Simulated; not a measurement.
# Al2HgS4, PBE: a self-consistent calculation at fixed positions

Program: an electronic-structure code (development build), plane waves with its own PAW datasets. The cell is strained, with displaced atoms. It was generated, and needn't be a real material.

## Input

Lengths are in Å, energies in eV and positions fractional. Keys for the starting density, mixing and convergence are left out.

```yaml
crystal:
  lattice:
    - [0.02228, 5.542039, 0.04783]
    - [5.523913, 0.02228, 0.024477]
    - [2.750216, 2.73745, -5.10609]
  atoms:
    - { symbol: Al, position: [0.496359, 0.493045, 0.000608] }
    - { symbol: Hg, position: [0.991714, 0.996016, 0.000196] }
    - { symbol: Al, position: [0.757015, 0.257508, 0.499027] }
    - { symbol: S, position: [0.389398, 0.416749, 0.728194] }
    - { symbol: S, position: [0.581896, 0.11891, 0.282597] }
    - { symbol: S, position: [0.873902, 0.857878, 0.7297] }
    - { symbol: S, position: [0.140298, 0.611574, 0.271745] }
kpoints:
  mp_grid: { grid: [4, 4, 4], shift: [0.0, 0.5, 0.0] }
magnetization:
  spin_polarized: false
scf:
  occupations: { method: fermi_dirac }
  lower_state_search: "off"
hamiltonian:
  pseudopotentials: { kind: paw }
  xc: pbe
basis:
  ecutwfc: 420
```

## Result

- Free energy: -18502.2662 eV per cell, -2643.1809 eV per atom (its zero depends on the PAW datasets)
- Energy extrapolated to zero smearing: -18502.2662 eV per cell
- Valence electrons: 50
- k-points at the start of the run: 32
- Spin: not polarised

Electrons near each atom are the smooth valence density's integral over a sphere (radii in Å: Al 1.40, Hg 1.40, S 1.32). The spheres may overlap, only waves up to 11 Å⁻¹ are summed, and the values aren't ionic charges.

| Atom | Electrons |
|---|---|
| Al 1 | 2.35 |
| Hg 2 | 18.64 |
| Al 3 | 2.20 |
| S 4 | 5.39 |
| S 5 | 5.39 |
| S 6 | 5.40 |
| S 7 | 5.40 |

Long-wave Fourier components of the smooth valence density, as its integral over the cell times exp(-iG·r), in electrons:

| h k l | d, Å | Re | Im |
|---|---|---|---|
| 0 0 1 | 5.141 | 13.9 | 0.03 |
| 1 0 0 | 4.914 | 13.6 | 1.34 |
| 0 1 0 | 4.884 | 13.7 | -0.01 |
| 0 1 1 | 4.848 | 13.6 | 0.97 |
| 1 0 1 | 4.843 | 13.7 | 0.07 |
| 1 1 1 | 3.928 | 14.9 | 1.03 |
| 1 -1 0 | 3.897 | 14.9 | 0.45 |
| 1 1 0 | 3.149 | 13.9 | 12.2 |
| 1 -1 -1 | 3.114 | 14.4 | -10.6 |
| 1 -1 1 | 3.097 | 13.7 | 11.3 |
| 1 1 2 | 3.094 | 13.5 | -9.92 |
| 1 0 -1 | 2.938 | 13.0 | -0.02 |
| 0 1 -1 | 2.924 | 12.6 | 1.10 |
| 0 1 2 | 2.901 | 12.9 | -0.28 |

This state isn't known to be the ground state.
